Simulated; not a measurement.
# Mn2S4K3, a composed functional: a self-consistent calculation at fixed positions

Program: an electronic-structure code (development build), plane waves with its own PAW datasets. The cell is a crystal's, with a point defect. It was generated, and needn't be a real material.

## Input

Lengths are in Å, energies in eV and positions fractional. Keys for the starting density, mixing and convergence are left out.

```yaml
crystal:
  lattice:
    - [0.012251, 0.050182, 6.283733]
    - [6.897074, -0.065624, 0.013744]
    - [3.3826, 6.400184, -3.083684]
  atoms:
    - { symbol: Mn, position: [0.241483, 0.004624, 0.005979] }
    - { symbol: Mn, position: [0.785671, 0.996799, 0.037767] }
    - { symbol: S, position: [0.874083, 0.292265, 0.790602] }
    - { symbol: S, position: [0.145576, 0.6757, 0.240887] }
    - { symbol: S, position: [0.635955, 0.094222, 0.228505] }
    - { symbol: S, position: [0.382815, 0.935463, 0.808905] }
    - { symbol: K, position: [0.082283, 0.190666, 0.270185] }
    - { symbol: K, position: [0.836085, 0.789877, 0.690985] }
    - { symbol: K, position: [0.378472, 0.501614, 0.716505] }
kpoints:
  mp_grid: { grid: [3, 3, 3], shift: [0.5, 0.5, 0.5] }
magnetization:
  spin_polarized: false
scf:
  occupations: { method: gaussian, width: 0.1445 }
  lower_state_search: "off"
hamiltonian:
  pseudopotentials: { kind: paw }
  xc: { exchange: r2scan, correlation: pbe }
total_charge: -1
basis:
  ecutwfc: 500
```

## Result

- Free energy: -16057.2848 eV per cell, -1784.1428 eV per atom (its zero depends on the PAW datasets)
- Energy extrapolated to zero smearing: -16057.2758 eV per cell
- Valence electrons: 82
- k-points at the start of the run: 14
- Spin: not polarised

Electrons near each atom are the smooth valence density's integral over a sphere (radii in Å: Mn 1.40, S 1.32, K 1.40). The spheres may overlap, only waves up to 11 Å⁻¹ are summed, and the values aren't ionic charges.

| Atom | Electrons |
|---|---|
| Mn 1 | 14.24 |
| Mn 2 | 14.25 |
| S 3 | 5.36 |
| S 4 | 5.28 |
| S 5 | 5.38 |
| S 6 | 5.38 |
| K 7 | 7.90 |
| K 8 | 7.84 |
| K 9 | 7.84 |

Long-wave Fourier components of the smooth valence density, as its integral over the cell times exp(-iG·r), in electrons:

| h k l | d, Å | Re | Im |
|---|---|---|---|
| 0 0 1 | 6.457 | 25.8 | 2.59 |
| 0 1 0 | 6.131 | 29.4 | -1.09 |
| 0 1 1 | 6.036 | 19.9 | -13.2 |
| 1 0 0 | 5.686 | 8.05 | -2.64 |
| 1 0 -1 | 5.615 | 4.21 | 6.99 |
| 1 1 0 | 4.654 | 3.96 | 2.98 |
| 1 -1 -1 | 4.635 | -6.70 | -6.99 |
| 1 -1 0 | 3.810 | 4.40 | 6.90 |
| 1 1 -1 | 3.777 | 1.65 | -3.35 |
| 1 1 1 | 3.774 | 4.90 | -3.76 |
| 1 -1 -2 | 3.722 | -0.74 | -0.19 |
| 0 1 -1 | 3.683 | 31.8 | 6.87 |
| 0 1 2 | 3.621 | 26.5 | -1.47 |
| 1 0 1 | 3.578 | 0.03 | -8.01 |

This state isn't known to be the ground state.
